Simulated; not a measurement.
# Rb3O8V3, r2SCAN: a self-consistent calculation at fixed positions

Program: an electronic-structure code (development build), plane waves with its own PAW datasets. The cell is a known structure type with other elements put in, at an estimated volume. It was generated, and needn't be a real material.

## Input

Lengths are in Å, energies in eV and positions fractional. Keys for the starting density, mixing and convergence are left out.

```yaml
crystal:
  lattice:
    - [5.880898, 0.0, 0.0]
    - [-2.940449, 5.093008, 0.0]
    - [0.0, 0.0, 7.692727]
  atoms:
    - { symbol: Rb, position: [0.3333, 0.6667, 0.312] }
    - { symbol: Rb, position: [0.6667, 0.3333, 0.688] }
    - { symbol: O, position: [0.3333, 0.6667, 0.957] }
    - { symbol: O, position: [0.6667, 0.3333, 0.043] }
    - { symbol: V, position: [0.0, 0.0, 0.5] }
    - { symbol: O, position: [0.163, 0.837, 0.658] }
    - { symbol: O, position: [0.163, 0.326, 0.658] }
    - { symbol: O, position: [0.674, 0.837, 0.658] }
    - { symbol: O, position: [0.837, 0.163, 0.342] }
    - { symbol: O, position: [0.326, 0.163, 0.342] }
    - { symbol: O, position: [0.837, 0.674, 0.342] }
    - { symbol: Rb, position: [0.0, 0.0, 0.0] }
    - { symbol: V, position: [0.3333, 0.6667, 0.739] }
    - { symbol: V, position: [0.6667, 0.3333, 0.261] }
kpoints:
  mp_grid: { grid: [4, 4, 3], shift: [0.0, 0.0, 0.5] }
magnetization:
  spin_polarized: false
scf:
  occupations: { method: fermi_dirac }
  lower_state_search: "off"
hamiltonian:
  pseudopotentials: { kind: paw }
  xc: r2scan
basis:
  ecutwfc: 500
```

## Result

- Free energy: -23146.5548 eV per cell, -1653.3253 eV per atom (its zero depends on the PAW datasets)
- Energy extrapolated to zero smearing: -23146.4292 eV per cell
- Valence electrons: 114
- k-points at the start of the run: 17
- Spin: not polarised

Electrons near each atom are the smooth valence density's integral over a sphere (radii in Å: Rb 1.40, O 0.95, V 1.40). The spheres may overlap, only waves up to 11 Å⁻¹ are summed, and the values aren't ionic charges.

| Atom | Electrons |
|---|---|
| Rb 1 | 7.51 |
| Rb 2 | 7.51 |
| O 3 | 5.68 |
| O 4 | 5.68 |
| V 5 | 12.28 |
| O 6 | 5.67 |
| O 7 | 5.67 |
| O 8 | 5.67 |
| O 9 | 5.67 |
| O 10 | 5.67 |
| O 11 | 5.67 |
| Rb 12 | 7.45 |
| V 13 | 13.81 |
| V 14 | 13.81 |

Long-wave Fourier components of the smooth valence density, as its integral over the cell times exp(-iG·r), in electrons:

| h k l | d, Å | Re | Im |
|---|---|---|---|
| 0 0 1 | 7.693 | -19.5 | 0.00 |
| 0 1 0 | 5.093 | 0.87 | 0.00 |
| 1 0 0 | 5.093 | 0.87 | 0.00 |
| 1 -1 0 | 5.093 | 0.85 | 0.00 |
| 0 1 1 | 4.247 | -26.9 | 0.00 |
| 0 1 -1 | 4.247 | 7.85 | 0.00 |
| 1 0 1 | 4.247 | 7.85 | 0.00 |
| 1 0 -1 | 4.247 | -26.9 | 0.00 |
| 1 -1 1 | 4.247 | -26.9 | 0.00 |
| 1 -1 -1 | 4.247 | 7.85 | 0.00 |
| 0 0 2 | 3.846 | -15.1 | 0.00 |
| 0 1 2 | 3.069 | 17.2 | 0.00 |
| 0 1 -2 | 3.069 | 18.2 | 0.00 |
| 1 0 2 | 3.069 | 18.2 | 0.00 |

This state isn't known to be the ground state.
